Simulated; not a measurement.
# Cl6Ga2, PBE: a self-consistent calculation at fixed positions

Program: an electronic-structure code (development build), plane waves with its own PAW datasets. The cell matches entry 8103997 of the Crystallography Open Database, at 1.009 times its volume per atom.

## Input

Lengths are in Å, energies in eV and positions fractional. Keys for the starting density, mixing and convergence are left out.

```yaml
crystal:
  lattice:
    - [0.0, 6.875572, 0.0]
    - [5.991928, -3.437786, 0.0]
    - [-1.866615, 3.437786, -5.743093]
  atoms:
    - { symbol: Cl, position: [0.7369, 0.0, 0.0] }
    - { symbol: Cl, position: [0.2631, 0.0, 0.0] }
    - { symbol: Cl, position: [0.30765, 0.1744, 0.5591] }
    - { symbol: Cl, position: [0.69235, 0.8256, 0.4409] }
    - { symbol: Cl, position: [0.17873, 0.55276, 0.1953] }
    - { symbol: Cl, position: [0.82127, 0.44724, 0.8047] }
    - { symbol: Ga, position: [0.34131, 0.91264, 0.23002] }
    - { symbol: Ga, position: [0.65869, 0.08736, 0.76998] }
kpoints:
  mp_grid: { grid: [3, 3, 3], shift: [0.0, 0.5, 0.0] }
magnetization:
  spin_polarized: false
scf:
  occupations: { method: fermi_dirac }
  lower_state_search: "off"
hamiltonian:
  pseudopotentials: { kind: paw }
  xc: pbe
basis:
  ecutwfc: 420
```

## Result

- Free energy: -14051.7826 eV per cell, -1756.4728 eV per atom (its zero depends on the PAW datasets)
- Energy extrapolated to zero smearing: -14051.7826 eV per cell
- Valence electrons: 68
- k-points at the start of the run: 10
- Spin: not polarised

Electrons near each atom are the smooth valence density's integral over a sphere (radii in Å: Cl 1.28, Ga 1.40). The spheres may overlap, only waves up to 11 Å⁻¹ are summed, and the values aren't ionic charges.

| Atom | Electrons |
|---|---|
| Cl 1 | 6.24 |
| Cl 2 | 6.24 |
| Cl 3 | 6.25 |
| Cl 4 | 6.25 |
| Cl 5 | 6.25 |
| Cl 6 | 6.25 |
| Ga 7 | 12.45 |
| Ga 8 | 12.45 |

Long-wave Fourier components of the smooth valence density, as its integral over the cell times exp(-iG·r), in electrons:

| h k l | d, Å | Re | Im |
|---|---|---|---|
| 0 0 1 | 5.743 | 7.34 | 0.00 |
| 0 1 0 | 5.699 | 24.9 | 0.00 |
| 1 0 0 | 5.616 | -12.3 | 0.00 |
| 1 -1 1 | 5.616 | -12.3 | 0.00 |
| 1 -1 0 | 4.929 | -20.9 | 0.00 |
| 1 0 1 | 4.929 | -20.9 | 0.00 |
| 0 1 -1 | 4.867 | -13.1 | 0.00 |
| 0 1 1 | 3.535 | 19.4 | 0.00 |
| 1 0 -1 | 3.473 | 22.3 | 0.00 |
| 1 -1 2 | 3.473 | 22.3 | 0.00 |
| 1 1 0 | 3.453 | -10.3 | 0.00 |
| 1 -2 1 | 3.453 | -10.3 | 0.00 |
| 2 -1 1 | 3.438 | 27.5 | 0.00 |
| 1 0 2 | 2.998 | -7.52 | 0.00 |

This state isn't known to be the ground state.
